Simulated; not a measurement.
# Fe2V2O8, a composed functional: a self-consistent calculation at fixed positions

Program: an electronic-structure code (development build), plane waves with its own PAW datasets. The cell is a known structure type with other elements put in, at an estimated volume. It was generated, and needn't be a real material.

## Input

Lengths are in Å, energies in eV and positions fractional. Keys for the starting density, mixing and convergence are left out.

```yaml
crystal:
  lattice:
    - [0.0, 3.71488482, 0.0]
    - [6.06242313, -1.85744241, 0.0]
    - [1.95671257, 0.0, -6.16833359]
  atoms:
    - { symbol: Fe, position: [0.1947, 0.3894, 0.2012] }
    - { symbol: Fe, position: [0.8053, 0.6106, 0.7988] }
    - { symbol: V, position: [0.1023, 0.2046, 0.7709] }
    - { symbol: V, position: [0.8977, 0.7954, 0.2291] }
    - { symbol: O, position: [0.262, 0.524, 0.854] }
    - { symbol: O, position: [0.738, 0.476, 0.146] }
    - { symbol: O, position: [0.362, 0.724, 0.201] }
    - { symbol: O, position: [0.638, 0.276, 0.799] }
    - { symbol: O, position: [0.058, 0.116, 0.131] }
    - { symbol: O, position: [0.942, 0.884, 0.869] }
    - { symbol: O, position: [0.135, 0.27, 0.489] }
    - { symbol: O, position: [0.865, 0.73, 0.511] }
kpoints:
  mp_grid: { grid: [5, 3, 3], shift: [0.0, 0.0, 0.0] }
magnetization:
  spin_polarized: false
scf:
  occupations: { method: gaussian, width: 0.0116 }
  lower_state_search: "off"
hamiltonian:
  pseudopotentials: { kind: paw }
  xc: { exchange: r2scan, correlation: pbe }
basis:
  ecutwfc: 500
```

## Result

- Free energy: -19354.4708 eV per cell, -1612.8726 eV per atom (its zero depends on the PAW datasets)
- Energy extrapolated to zero smearing: -19354.4703 eV per cell
- Valence electrons: 106
- k-points at the start of the run: 23
- Spin: not polarised

Electrons near each atom are the smooth valence density's integral over a sphere (radii in Å: Fe 1.40, V 1.40, O 0.95). The spheres may overlap, only waves up to 11 Å⁻¹ are summed, and the values aren't ionic charges.

| Atom | Electrons |
|---|---|
| Fe 1 | 16.72 |
| Fe 2 | 16.72 |
| V 3 | 13.26 |
| V 4 | 13.26 |
| O 5 | 5.70 |
| O 6 | 5.70 |
| O 7 | 5.72 |
| O 8 | 5.72 |
| O 9 | 5.72 |
| O 10 | 5.72 |
| O 11 | 5.73 |
| O 12 | 5.73 |

Long-wave Fourier components of the smooth valence density, as the integral over the cell of the density times exp(-iG·r), in electrons:

| h k l | d, Å | Re | Im |
|---|---|---|---|
| 0 0 1 | 6.168 | 18.3 | 0.00 |
| 0 1 0 | 5.779 | -21.5 | 0.00 |
| 0 1 1 | 5.047 | 0.37 | 0.00 |
| 0 1 -1 | 3.696 | -10.2 | 0.00 |
| 1 0 0 | 3.537 | 31.1 | 0.00 |
| 1 -1 0 | 3.537 | 31.1 | 0.00 |
| 1 0 1 | 3.199 | -11.5 | 0.00 |
| 1 -1 -1 | 3.199 | -11.5 | 0.00 |
| 0 1 2 | 3.144 | 6.52 | 0.00 |
| 0 0 2 | 3.084 | -36.0 | 0.00 |
| 0 2 1 | 2.986 | 33.9 | 0.00 |
| 1 0 -1 | 2.953 | 14.3 | 0.00 |
| 1 -1 1 | 2.953 | 14.3 | 0.00 |
| 0 2 0 | 2.889 | -16.7 | 0.00 |

This state isn't known to be the ground state. Spin polarisation was switched off, and a magnetic state may lie much lower.
